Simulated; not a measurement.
# B12Ru6, PBE: a self-consistent calculation at fixed positions

Program: an electronic-structure code (development build), plane waves with its own PAW datasets. The cell is a slab in vacuum. It was generated, and needn't be a real material.

## Input

Lengths are in Å, energies in eV and positions fractional. Keys for the starting density, mixing and convergence are left out.

```yaml
crystal:
  lattice:
    - [2.893829, 0.0, 0.0]
    - [-0.182895, -4.706906, 0.0]
    - [0.0, 0.0, 22.055768]
  atoms:
    - { symbol: B, position: [0.240147, 0.081498, 0.020017] }
    - { symbol: B, position: [0.278986, 0.107337, 0.210285] }
    - { symbol: B, position: [0.312706, 0.037673, 0.402896] }
    - { symbol: B, position: [0.207453, 0.461184, 0.023111] }
    - { symbol: B, position: [0.257492, 0.46791, 0.212003] }
    - { symbol: B, position: [0.275307, 0.439354, 0.40962] }
    - { symbol: B, position: [0.753278, 0.568762, 0.155296] }
    - { symbol: B, position: [0.844623, 0.57461, 0.346454] }
    - { symbol: B, position: [0.755958, 0.581954, 0.541718] }
    - { symbol: B, position: [0.658087, 0.946217, 0.158647] }
    - { symbol: B, position: [0.789435, 0.950363, 0.353961] }
    - { symbol: B, position: [0.798153, 0.971558, 0.54142] }
    - { symbol: Ru, position: [0.290312, 0.239404, 0.124218] }
    - { symbol: Ru, position: [0.221334, 0.287012, 0.308697] }
    - { symbol: Ru, position: [0.275791, 0.297686, 0.493132] }
    - { symbol: Ru, position: [0.735309, 0.74268, 0.075724] }
    - { symbol: Ru, position: [0.749796, 0.73133, 0.246815] }
    - { symbol: Ru, position: [0.7281, 0.727462, 0.449358] }
kpoints:
  mp_grid: { grid: [6, 4, 1], shift: [0.5, 0.5, 0.0] }
magnetization:
  spin_polarized: false
scf:
  occupations: { method: fermi_dirac }
  lower_state_search: "off"
hamiltonian:
  pseudopotentials: { kind: paw }
  xc: pbe
basis:
  ecutwfc: 420
```

## Result

- Free energy: -37137.2820 eV per cell, -2063.1823 eV per atom (its zero depends on the PAW datasets)
- Energy extrapolated to zero smearing: -37137.1657 eV per cell
- Valence electrons: 132
- k-points at the start of the run: 12
- Spin: not polarised

Electrons near each atom are the smooth valence density's integral over a sphere (radii in Å: B 1.15, Ru 1.40). The spheres may overlap, only waves up to 11 Å⁻¹ are summed, and the values aren't ionic charges.

| Atom | Electrons |
|---|---|
| B 1 | 2.42 |
| B 2 | 3.26 |
| B 3 | 3.06 |
| B 4 | 2.56 |
| B 5 | 3.49 |
| B 6 | 3.31 |
| B 7 | 3.48 |
| B 8 | 3.15 |
| B 9 | 2.74 |
| B 10 | 3.52 |
| B 11 | 3.07 |
| B 12 | 2.49 |
| Ru 13 | 15.83 |
| Ru 14 | 15.51 |
| Ru 15 | 15.54 |
| Ru 16 | 15.52 |
| Ru 17 | 15.63 |
| Ru 18 | 15.65 |

Long-wave Fourier components of the smooth valence density, as its integral over the cell times exp(-iG·r), in electrons:

| h k l | d, Å | Re | Im |
|---|---|---|---|
| 0 0 1 | 22.056 | -14.5 | -72.6 |
| 0 0 2 | 11.028 | 13.5 | -9.28 |
| 0 0 3 | 7.352 | -20.3 | -19.7 |
| 0 0 4 | 5.514 | 12.7 | -8.72 |
| 0 1 0 | 4.707 | -10.0 | 0.77 |
| 0 1 1 | 4.603 | 6.93 | 9.75 |
| 0 1 -1 | 4.603 | 4.86 | -0.10 |
| 0 0 5 | 4.411 | -29.8 | -16.9 |
| 0 1 2 | 4.329 | -0.84 | -1.68 |
| 0 1 -2 | 4.329 | -2.23 | 4.50 |
| 0 1 3 | 3.964 | 5.60 | 0.91 |
| 0 1 -3 | 3.964 | -2.46 | 3.07 |
| 0 0 6 | 3.676 | -3.55 | 17.7 |
| 0 1 4 | 3.580 | -14.4 | 8.43 |

This state isn't known to be the ground state.
